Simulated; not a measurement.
# C2ErRb, PBE: a self-consistent calculation at fixed positions

Program: an electronic-structure code (development build), plane waves with its own PAW datasets. The cell is a known structure type with other elements put in, at an estimated volume. It was generated, and needn't be a real material.

## Input

Lengths are in Å, energies in eV and positions fractional. Keys for the starting density, mixing and convergence are left out.

```yaml
crystal:
  lattice:
    - [3.429895, 0.0, 0.0]
    - [-1.714947, 2.970379, 0.0]
    - [-1.714947, 0.990126, 6.428985]
  atoms:
    - { symbol: C, position: [0.223, 0.777, 0.669] }
    - { symbol: C, position: [0.777, 0.223, 0.331] }
    - { symbol: Er, position: [0.5, 0.5, 0.5] }
    - { symbol: Rb, position: [0.0, 0.0, 0.0] }
kpoints:
  mp_grid: { grid: [6, 6, 3], shift: [0.5, 0.5, 0.0] }
magnetization:
  spin_polarized: false
scf:
  occupations: { method: fermi_dirac }
  lower_state_search: "off"
hamiltonian:
  pseudopotentials: { kind: paw }
  xc: pbe
basis:
  ecutwfc: 420
```

## Result

- Free energy: -15850.1066 eV per cell, -3962.5267 eV per atom (its zero depends on the PAW datasets)
- Energy extrapolated to zero smearing: -15849.9341 eV per cell
- Valence electrons: 39
- k-points at the start of the run: 33
- Spin: not polarised

Electrons near each atom are the smooth valence density's integral over a sphere (radii in Å: C 1.06, Er 1.40, Rb 1.40). The spheres may overlap, only waves up to 11 Å⁻¹ are summed, and the values aren't ionic charges.

| Atom | Electrons |
|---|---|
| C 1 | 3.56 |
| C 2 | 3.56 |
| Er 3 | 20.62 |
| Rb 4 | 7.58 |

Long-wave Fourier components of the smooth valence density, as its integral over the cell times exp(-iG·r), in electrons:

| h k l | d, Å | Re | Im |
|---|---|---|---|
| 0 0 1 | 6.429 | -16.0 | 0.00 |
| 0 0 2 | 3.215 | 17.0 | 0.00 |
| 0 1 0 | 2.936 | -9.39 | 0.00 |
| 1 0 0 | 2.936 | -9.39 | 0.00 |
| 1 -1 -1 | 2.936 | -9.39 | 0.00 |
| 1 0 -1 | 2.839 | 13.7 | 0.00 |
| 1 -1 0 | 2.839 | 13.7 | 0.00 |
| 0 1 1 | 2.839 | 13.7 | 0.00 |
| 0 1 -1 | 2.529 | 18.9 | 0.00 |
| 1 0 1 | 2.529 | 18.9 | 0.00 |
| 1 -1 -2 | 2.529 | 18.9 | 0.00 |
| 0 1 2 | 2.353 | -6.76 | 0.00 |
| 1 0 -2 | 2.353 | -6.76 | 0.00 |
| 1 -1 1 | 2.353 | -6.76 | 0.00 |

This state isn't known to be the ground state.
